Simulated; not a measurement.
# SrCu2Sn2Mn2As2Li2, r2SCAN: a self-consistent calculation at fixed positions

Program: an electronic-structure code (development build), plane waves with its own PAW datasets. The cell is a stack of two films. It was generated, and needn't be a real material.

## Input

Lengths are in Å, energies in eV and positions fractional. Keys for the starting density, mixing and convergence are left out.

```yaml
crystal:
  lattice:
    - [4.315705, 0.003667, 0.001768]
    - [0.005708, 6.521812, -0.040819]
    - [0.003621, -0.053709, 8.911921]
  atoms:
    - { symbol: Sr, position: [0.008876, 0.281872, 0.368359] }
    - { symbol: Cu, position: [0.943028, 0.913332, 0.082387] }
    - { symbol: Cu, position: [0.447542, 0.683889, 0.204054] }
    - { symbol: Sn, position: [0.947251, 0.518066, 0.101959] }
    - { symbol: Sn, position: [0.439462, 0.005967, 0.219765] }
    - { symbol: Mn, position: [0.264517, 0.953772, 0.626632] }
    - { symbol: Mn, position: [0.798109, 0.973241, 0.824319] }
    - { symbol: As, position: [0.721868, 0.747416, 0.644249] }
    - { symbol: As, position: [0.2888, 0.191063, 0.874488] }
    - { symbol: Li, position: [0.279949, 0.458935, 0.58838] }
    - { symbol: Li, position: [0.860339, 0.459919, 0.842575] }
kpoints:
  mp_grid: { grid: [4, 3, 2], shift: [0.0, 0.5, 0.0] }
magnetization:
  spin_polarized: false
scf:
  occupations: { method: fermi_dirac }
  lower_state_search: "off"
hamiltonian:
  pseudopotentials: { kind: paw }
  xc: r2scan
basis:
  ecutwfc: 500
```

## Result

- Free energy: -46835.0890 eV per cell, -4257.7354 eV per atom (its zero depends on the PAW datasets)
- Energy extrapolated to zero smearing: -46834.8782 eV per cell
- Valence electrons: 142
- k-points at the start of the run: 14
- Spin: not polarised

Electrons near each atom are the smooth valence density's integral over a sphere (radii in Å: Sr 1.40, Cu 1.40, Sn 1.40, Mn 1.40, As 1.40, Li 1.40). The spheres may overlap, only waves up to 11 Å⁻¹ are summed, and the values aren't ionic charges.

| Atom | Electrons |
|---|---|
| Sr 1 | 8.14 |
| Cu 2 | 18.61 |
| Cu 3 | 18.86 |
| Sn 4 | 12.41 |
| Sn 5 | 12.66 |
| Mn 6 | 14.20 |
| Mn 7 | 14.52 |
| As 8 | 14.27 |
| As 9 | 13.95 |
| Li 10 | 2.50 |
| Li 11 | 2.82 |

Long-wave Fourier components of the smooth valence density, as its integral over the cell times exp(-iG·r), in electrons:

| h k l | d, Å | Re | Im |
|---|---|---|---|
| 0 0 1 | 8.911 | 25.0 | -5.75 |
| 0 1 0 | 6.521 | 33.0 | 24.5 |
| 0 1 -1 | 5.294 | -3.26 | -16.5 |
| 0 1 1 | 5.232 | 15.0 | 16.6 |
| 0 0 2 | 4.456 | -23.7 | -33.0 |
| 1 0 0 | 4.316 | 4.91 | -1.16 |
| 1 0 1 | 3.885 | 6.12 | 12.4 |
| 1 0 -1 | 3.883 | 20.3 | 0.57 |
| 0 1 -2 | 3.700 | -51.0 | -9.22 |
| 0 1 2 | 3.658 | 38.2 | -12.0 |
| 1 1 0 | 3.602 | -18.5 | -13.1 |
| 1 -1 0 | 3.596 | 19.3 | 5.83 |
| 1 1 -1 | 3.346 | 13.0 | 32.7 |
| 1 -1 1 | 3.344 | 21.7 | 18.8 |

This state isn't known to be the ground state.
